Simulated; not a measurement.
# Mn2Sr2Tl4, r2SCAN: a self-consistent calculation at fixed positions

Program: an electronic-structure code (development build), plane waves with its own PAW datasets. The cell is a known structure type with other elements put in, at an estimated volume. It was generated, and needn't be a real material.

## Input

Lengths are in Å, energies in eV and positions fractional. Keys for the starting density, mixing and convergence are left out.

```yaml
crystal:
  lattice:
    - [0.0, 4.580035, 0.0]
    - [4.580035, 0.0, 0.0]
    - [2.290018, 2.290018, -11.565089]
  atoms:
    - { symbol: Mn, position: [0.75, 0.25, 0.5] }
    - { symbol: Mn, position: [0.25, 0.75, 0.5] }
    - { symbol: Sr, position: [0.1143, 0.1143, 0.7714] }
    - { symbol: Sr, position: [0.8857, 0.8857, 0.2286] }
    - { symbol: Tl, position: [0.3265, 0.3265, 0.347] }
    - { symbol: Tl, position: [0.6735, 0.6735, 0.653] }
    - { symbol: Tl, position: [0.5, 0.0, 0.0] }
    - { symbol: Tl, position: [0.0, 0.5, 0.0] }
kpoints:
  mp_grid: { grid: [4, 4, 2], shift: [0.5, 0.5, 0.5] }
magnetization:
  spin_polarized: false
scf:
  occupations: { method: fermi_dirac }
  lower_state_search: "off"
hamiltonian:
  pseudopotentials: { kind: paw }
  xc: r2scan
basis:
  ecutwfc: 500
```

## Result

- Free energy: -60747.3603 eV per cell, -7593.4200 eV per atom (its zero depends on the PAW datasets)
- Energy extrapolated to zero smearing: -60747.1125 eV per cell
- Valence electrons: 102
- k-points at the start of the run: 10
- Spin: not polarised

Electrons near each atom are the smooth valence density's integral over a sphere (radii in Å: Mn 1.40, Sr 1.40, Tl 1.40). The spheres may overlap, only waves up to 11 Å⁻¹ are summed, and the values aren't ionic charges.

| Atom | Electrons |
|---|---|
| Mn 1 | 13.96 |
| Mn 2 | 13.96 |
| Sr 3 | 7.97 |
| Sr 4 | 7.97 |
| Tl 5 | 11.37 |
| Tl 6 | 11.37 |
| Tl 7 | 11.30 |
| Tl 8 | 11.30 |

Long-wave Fourier components of the smooth valence density, as its integral over the cell times exp(-iG·r), in electrons:

| h k l | d, Å | Re | Im |
|---|---|---|---|
| 0 0 1 | 11.565 | -16.1 | 0.00 |
| 0 0 2 | 5.782 | 26.2 | 0.00 |
| 0 1 0 | 4.493 | 1.01 | 0.00 |
| 0 1 1 | 4.493 | 1.01 | 0.00 |
| 1 0 0 | 4.493 | 1.01 | 0.00 |
| 1 0 1 | 4.493 | 1.01 | 0.00 |
| 0 1 2 | 3.938 | 10.9 | 0.00 |
| 0 1 -1 | 3.938 | 10.9 | 0.00 |
| 1 0 2 | 3.938 | 10.9 | 0.00 |
| 1 0 -1 | 3.938 | 10.9 | 0.00 |
| 0 0 3 | 3.855 | 6.10 | 0.00 |
| 0 1 3 | 3.255 | -19.0 | 0.00 |
| 0 1 -2 | 3.255 | -19.0 | 0.00 |
| 1 0 3 | 3.255 | -19.0 | 0.00 |

This state isn't known to be the ground state.
